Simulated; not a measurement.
# La2Br2, PBE: a self-consistent calculation at fixed positions

Program: an electronic-structure code (development build), plane waves with its own PAW datasets. The cell is a known structure type with other elements put in, then strained and with its atoms displaced. It was generated, and needn't be a real material.

## Input

Lengths are in Å, energies in eV and positions fractional. Keys for the starting density, mixing and convergence are left out.

```yaml
crystal:
  lattice:
    - [4.274853, 0.019343, 0.000421]
    - [-2.120675, 3.674571, -0.051011]
    - [-2.130899, 1.086886, 9.228032]
  atoms:
    - { symbol: La, position: [0.212253, 0.822517, 0.701671] }
    - { symbol: La, position: [0.798283, 0.223259, 0.351777] }
    - { symbol: Br, position: [0.386639, 0.632034, 0.144244] }
    - { symbol: Br, position: [0.709643, 0.483604, 0.885311] }
kpoints:
  mp_grid: { grid: [5, 5, 2], shift: [0.0, 0.5, 0.5] }
magnetization:
  spin_polarized: false
scf:
  occupations: { method: fermi_dirac }
  lower_state_search: "off"
hamiltonian:
  pseudopotentials: { kind: paw }
  xc: pbe
basis:
  ecutwfc: 420
```

## Result

- Free energy: -18070.8667 eV per cell, -4517.7167 eV per atom (its zero depends on the PAW datasets)
- Energy extrapolated to zero smearing: -18070.7652 eV per cell
- Valence electrons: 36
- k-points at the start of the run: 25
- Spin: not polarised

Electrons near each atom are the smooth valence density's integral over a sphere (radii in Å: La 1.40, Br 1.40). The spheres may overlap, only waves up to 11 Å⁻¹ are summed, and the values aren't ionic charges.

| Atom | Electrons |
|---|---|
| La 1 | 8.18 |
| La 2 | 8.11 |
| Br 3 | 6.11 |
| Br 4 | 6.18 |

Long-wave Fourier components of the smooth valence density, as its integral over the cell times exp(-iG·r), in electrons:

| h k l | d, Å | Re | Im |
|---|---|---|---|
| 0 0 1 | 9.242 | 0.00 | 0.66 |
| 0 0 2 | 4.621 | -7.89 | 2.63 |
| 1 0 0 | 3.672 | -1.08 | 1.11 |
| 0 1 0 | 3.664 | -3.31 | 2.04 |
| 1 -1 -1 | 3.644 | -6.19 | -1.08 |
| 1 0 -1 | 3.598 | -8.05 | -1.79 |
| 1 -1 0 | 3.572 | -7.75 | -0.91 |
| 0 1 1 | 3.535 | -11.3 | 3.95 |
| 0 1 -1 | 3.291 | 0.44 | 1.87 |
| 1 0 1 | 3.254 | 0.54 | 1.23 |
| 1 -1 -2 | 3.233 | 1.16 | 2.02 |
| 1 0 -2 | 3.104 | 10.2 | 0.89 |
| 1 -1 1 | 3.088 | 11.9 | -0.59 |
| 0 0 3 | 3.081 | 2.69 | -2.73 |

This state isn't known to be the ground state.
